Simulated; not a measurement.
# FeSnRu2, a composed functional: a self-consistent calculation at fixed positions

Program: an electronic-structure code (development build), plane waves with its own PAW datasets. The cell matches entry 1523355 of the Crystallography Open Database, at 1.006 times its volume per atom.

## Input

Lengths are in Å, energies in eV and positions fractional. Keys for the starting density, mixing and convergence are left out.

```yaml
crystal:
  lattice:
    - [0.0, 3.107592, 3.107592]
    - [3.107592, 0.0, 3.107592]
    - [3.107592, 3.107592, 0.0]
  atoms:
    - { symbol: Fe, position: [0.0, 0.0, 0.0] }
    - { symbol: Sn, position: [0.5, 0.5, 0.5] }
    - { symbol: Ru, position: [0.25, 0.25, 0.25] }
    - { symbol: Ru, position: [0.75, 0.75, 0.75] }
kpoints:
  mp_grid: { grid: [3, 3, 3], shift: [0, 0, 0] }
magnetization:
  spin_polarized: false
scf:
  occupations: { method: fermi_dirac }
hamiltonian:
  pseudopotentials: { kind: paw }
  xc: { exchange: pbe, correlation: pbe, exx: { coeff: 0.439 } }
basis:
  ecutwfc: 420
```

## Result

The hybrid ran on the mesh above. Its free energy and density were then corrected to a 5×5×5 mesh, by adding the change that a PBE run showed between the two meshes.

- Free energy: -22268.7527 eV per cell, -5567.1882 eV per atom (its zero depends on the PAW datasets)
- Valence electrons: 62
- k-points at the start of the run: 4
- Spin: not polarised

Electrons near each atom are the smooth valence density's integral over a sphere (radii in Å: Fe 1.40, Sn 1.40, Ru 1.40). The spheres may overlap, only waves up to 11 Å⁻¹ are summed, and the values aren't ionic charges.

| Atom | Electrons |
|---|---|
| Fe 1 | 15.57 |
| Sn 2 | 12.60 |
| Ru 3 | 15.21 |
| Ru 4 | 15.21 |

Long-wave Fourier components of the smooth valence density, as its integral over the cell times exp(-iG·r), in electrons:

| h k l | d, Å | Re | Im |
|---|---|---|---|
| 0 0 1 | 3.588 | 3.11 | 0.00 |
| 0 1 0 | 3.588 | 3.11 | 0.00 |
| 1 0 0 | 3.588 | 3.11 | 0.00 |
| 1 1 1 | 3.588 | 3.11 | 0.00 |
| 0 1 1 | 3.108 | 0.07 | 0.00 |
| 1 0 1 | 3.108 | 0.07 | 0.00 |
| 1 1 0 | 3.108 | 0.07 | 0.00 |
| 0 1 -1 | 2.197 | 28.2 | 0.00 |
| 1 0 -1 | 2.197 | 28.2 | 0.00 |
| 1 1 2 | 2.197 | 28.2 | 0.00 |
| 1 2 1 | 2.197 | 28.2 | 0.00 |
| 1 -1 0 | 2.197 | 28.2 | 0.00 |
| 2 1 1 | 2.197 | 28.2 | 0.00 |
| 0 1 2 | 1.874 | 3.02 | 0.00 |

This state isn't known to be the ground state.
